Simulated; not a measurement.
# Hf2Sn4, r2SCAN: a self-consistent calculation at fixed positions

Program: an electronic-structure code (development build), plane waves with its own PAW datasets. The cell is a slab in vacuum. It was generated, and needn't be a real material.

## Input

Lengths are in Å, energies in eV and positions fractional. Keys for the starting density, mixing and convergence are left out.

```yaml
crystal:
  lattice:
    - [8.542385, 0.0, 0.0]
    - [0.027059, 4.140605, 0.0]
    - [0.0, 0.0, 20.17218011]
  atoms:
    - { symbol: Hf, position: [0.805232, 0.739657, 0.4213724] }
    - { symbol: Hf, position: [0.329731, 0.217311, 0.5786276] }
    - { symbol: Sn, position: [0.605573, 0.711286, 0.5500172] }
    - { symbol: Sn, position: [0.5205, 0.260299, 0.44919614] }
    - { symbol: Sn, position: [0.18157, 0.751188, 0.48812277] }
    - { symbol: Sn, position: [0.960243, 0.233353, 0.50942984] }
kpoints:
  mp_grid: { grid: [2, 4, 1], shift: [0.0, 0.0, 0.0] }
magnetization:
  spin_polarized: false
scf:
  occupations: { method: fermi_dirac, width: 0.1423 }
  lower_state_search: "off"
hamiltonian:
  pseudopotentials: { kind: paw }
  xc: r2scan
efield:
  axis: 3
  dipole_correction: true
basis:
  ecutwfc: 500
```

## Result

- Free energy: -55615.1278 eV per cell, -9269.1880 eV per atom (its zero depends on the PAW datasets)
- Energy extrapolated to zero smearing: -55614.9146 eV per cell
- Valence electrons: 108
- k-points at the start of the run: 6
- Spin: not polarised

Electrons near each atom are the smooth valence density's integral over a sphere (radii in Å: Hf 1.40, Sn 1.40). The spheres may overlap, only waves up to 11 Å⁻¹ are summed, and the values aren't ionic charges.

| Atom | Electrons |
|---|---|
| Hf 1 | 23.66 |
| Hf 2 | 23.68 |
| Sn 3 | 12.21 |
| Sn 4 | 12.20 |
| Sn 5 | 12.27 |
| Sn 6 | 12.27 |

Long-wave Fourier components of the smooth valence density, as its integral over the cell times exp(-iG·r), in electrons:

| h k l | d, Å | Re | Im |
|---|---|---|---|
| 0 0 1 | 20.172 | -99.1 | -0.28 |
| 0 0 2 | 10.086 | 75.0 | 0.51 |
| 1 0 0 | 8.542 | -8.54 | 2.63 |
| 1 0 1 | 7.866 | 24.6 | -10.1 |
| 1 0 -1 | 7.866 | -10.7 | 6.15 |
| 0 0 3 | 6.724 | -42.9 | -0.65 |
| 1 0 2 | 6.519 | -32.4 | 13.9 |
| 1 0 -2 | 6.519 | 27.3 | -13.6 |
| 1 0 3 | 5.284 | 29.6 | -13.1 |
| 1 0 -3 | 5.284 | -36.5 | 17.6 |
| 0 0 4 | 5.043 | 11.3 | 0.71 |
| 1 0 4 | 4.343 | -17.3 | 7.99 |
| 1 0 -4 | 4.343 | 36.6 | -17.4 |
| 2 0 0 | 4.271 | -12.1 | 15.0 |

This state isn't known to be the ground state.
